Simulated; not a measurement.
# F5Be2CrAl, PBE: a self-consistent calculation at fixed positions

Program: an electronic-structure code (development build), plane waves with its own PAW datasets. The cell is a crystal's, with a point defect. It was generated, and needn't be a real material.

## Input

Lengths are in Å, energies in eV and positions fractional. Keys for the starting density, mixing and convergence are left out.

```yaml
crystal:
  lattice:
    - [3.752719, 2.208148, -0.006104]
    - [3.740893, -2.12916, -0.014604]
    - [0.115838, -0.041734, -5.800221]
  atoms:
    - { symbol: F, position: [0.320677, 0.313463, 0.204519] }
    - { symbol: F, position: [0.586401, 0.914756, 0.47355] }
    - { symbol: Be, position: [0.710554, 0.594132, 0.579787] }
    - { symbol: F, position: [0.66216, 0.672328, 0.833695] }
    - { symbol: F, position: [0.030343, 0.376962, 0.536622] }
    - { symbol: Be, position: [0.356046, 0.268354, 0.440726] }
    - { symbol: F, position: [0.470434, 0.476184, 0.529361] }
    - { symbol: Cr, position: [0.994527, 0.00893, 0.010125] }
    - { symbol: Al, position: [0.972542, 0.976465, 0.527539] }
kpoints:
  mp_grid: { grid: [5, 5, 3], shift: [0.5, 0.0, 0.0] }
magnetization:
  spin_polarized: false
scf:
  occupations: { method: fermi_dirac, width: 0.011 }
  lower_state_search: "off"
hamiltonian:
  pseudopotentials: { kind: paw }
  xc: pbe
total_charge: 1
basis:
  ecutwfc: 420
```

## Result

- Free energy: -8142.9679 eV per cell, -904.7742 eV per atom (its zero depends on the PAW datasets)
- Energy extrapolated to zero smearing: -8142.9646 eV per cell
- Valence electrons: 55
- k-points at the start of the run: 38
- Spin: not polarised

Electrons near each atom are the smooth valence density's integral over a sphere (radii in Å: F 0.96, Be 1.31, Cr 1.40, Al 1.40). The spheres may overlap, only waves up to 11 Å⁻¹ are summed, and the values aren't ionic charges.

| Atom | Electrons |
|---|---|
| F 1 | 6.80 |
| F 2 | 7.05 |
| Be 3 | 10.56 |
| F 4 | 6.73 |
| F 5 | 7.08 |
| Be 6 | 10.96 |
| F 7 | 7.00 |
| Cr 8 | 12.49 |
| Al 9 | 2.82 |

Long-wave Fourier components of the smooth valence density, as its integral over the cell times exp(-iG·r), in electrons:

| h k l | d, Å | Re | Im |
|---|---|---|---|
| 0 0 1 | 5.800 | -5.96 | 0.68 |
| 1 0 0 | 3.775 | 0.12 | 1.21 |
| 1 1 0 | 3.746 | -1.54 | -2.01 |
| 0 1 0 | 3.732 | 0.68 | -2.97 |
| 1 1 1 | 3.180 | 21.0 | 1.12 |
| 1 0 1 | 3.169 | 3.45 | 0.73 |
| 0 1 1 | 3.166 | 3.88 | -1.15 |
| 1 0 -1 | 3.159 | 20.7 | -0.03 |
| 1 1 -1 | 3.114 | 2.96 | -1.92 |
| 0 1 -1 | 3.111 | 20.2 | 6.00 |
| 0 0 2 | 2.900 | 17.1 | -2.03 |
| 1 1 2 | 2.319 | 11.5 | -4.68 |
| 0 1 2 | 2.312 | -1.51 | 2.38 |
| 1 0 2 | 2.303 | -0.36 | -1.19 |

This state isn't known to be the ground state.
